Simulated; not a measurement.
# O2Sm2Ti4, a composed functional: a self-consistent calculation at fixed positions

Program: an electronic-structure code (development build), plane waves with its own PAW datasets. The cell is a known structure type with other elements put in, at an estimated volume. It was generated, and needn't be a real material.

## Input

Lengths are in Å, energies in eV and positions fractional. Keys for the starting density, mixing and convergence are left out.

```yaml
crystal:
  lattice:
    - [2.565493, 4.320188, 0.0]
    - [2.565493, -4.320188, 0.0]
    - [0.0, 0.0, -6.476836]
  atoms:
    - { symbol: O, position: [0.75, 0.25, 0.0] }
    - { symbol: O, position: [0.25, 0.75, 0.0] }
    - { symbol: Sm, position: [0.0, 0.0, 0.5] }
    - { symbol: Ti, position: [0.338, 0.662, 0.746] }
    - { symbol: Ti, position: [0.662, 0.338, 0.746] }
    - { symbol: Ti, position: [0.662, 0.338, 0.254] }
    - { symbol: Ti, position: [0.338, 0.662, 0.254] }
    - { symbol: Sm, position: [0.0, 0.0, 0.0] }
kpoints:
  mp_grid: { grid: [4, 4, 3], shift: [0.0, 0.0, 0.5] }
magnetization:
  spin_polarized: false
scf:
  occupations: { method: fermi_dirac }
  lower_state_search: "off"
hamiltonian:
  pseudopotentials: { kind: paw }
  xc: { exchange: { pbe: 0.58, rpw86: 0.42 }, correlation: pbe }
basis:
  ecutwfc: 420
```

## Result

- Free energy: -27708.2143 eV per cell, -3463.5268 eV per atom (its zero depends on the PAW datasets)
- Energy extrapolated to zero smearing: -27707.5418 eV per cell
- Valence electrons: 92
- k-points at the start of the run: 14
- Spin: not polarised

Electrons near each atom are the smooth valence density's integral over a sphere (radii in Å: O 0.95, Sm 1.40, Ti 1.40). The spheres may overlap, only waves up to 11 Å⁻¹ are summed, and the values aren't ionic charges.

| Atom | Electrons |
|---|---|
| O 1 | 5.86 |
| O 2 | 5.86 |
| Sm 3 | 13.79 |
| Ti 4 | 11.23 |
| Ti 5 | 11.23 |
| Ti 6 | 11.23 |
| Ti 7 | 11.23 |
| Sm 8 | 14.00 |

Long-wave Fourier components of the smooth valence density, as its integral over the cell times exp(-iG·r), in electrons:

| h k l | d, Å | Re | Im |
|---|---|---|---|
| 0 0 1 | 6.477 | 10.1 | 0.00 |
| 0 1 0 | 4.412 | 3.82 | 0.00 |
| 1 0 0 | 4.412 | 3.82 | 0.00 |
| 1 -1 0 | 4.320 | -3.68 | 0.00 |
| 0 1 1 | 3.646 | 0.47 | 0.00 |
| 0 1 -1 | 3.646 | 0.47 | 0.00 |
| 1 0 1 | 3.646 | 0.47 | 0.00 |
| 1 0 -1 | 3.646 | 0.47 | 0.00 |
| 1 -1 1 | 3.594 | -9.27 | 0.00 |
| 1 -1 -1 | 3.594 | -9.27 | 0.00 |
| 0 0 2 | 3.238 | -3.15 | 0.00 |
| 0 1 2 | 2.611 | 28.4 | 0.00 |
| 0 1 -2 | 2.611 | 28.4 | 0.00 |
| 1 0 2 | 2.611 | 28.4 | 0.00 |

This state isn't known to be the ground state.
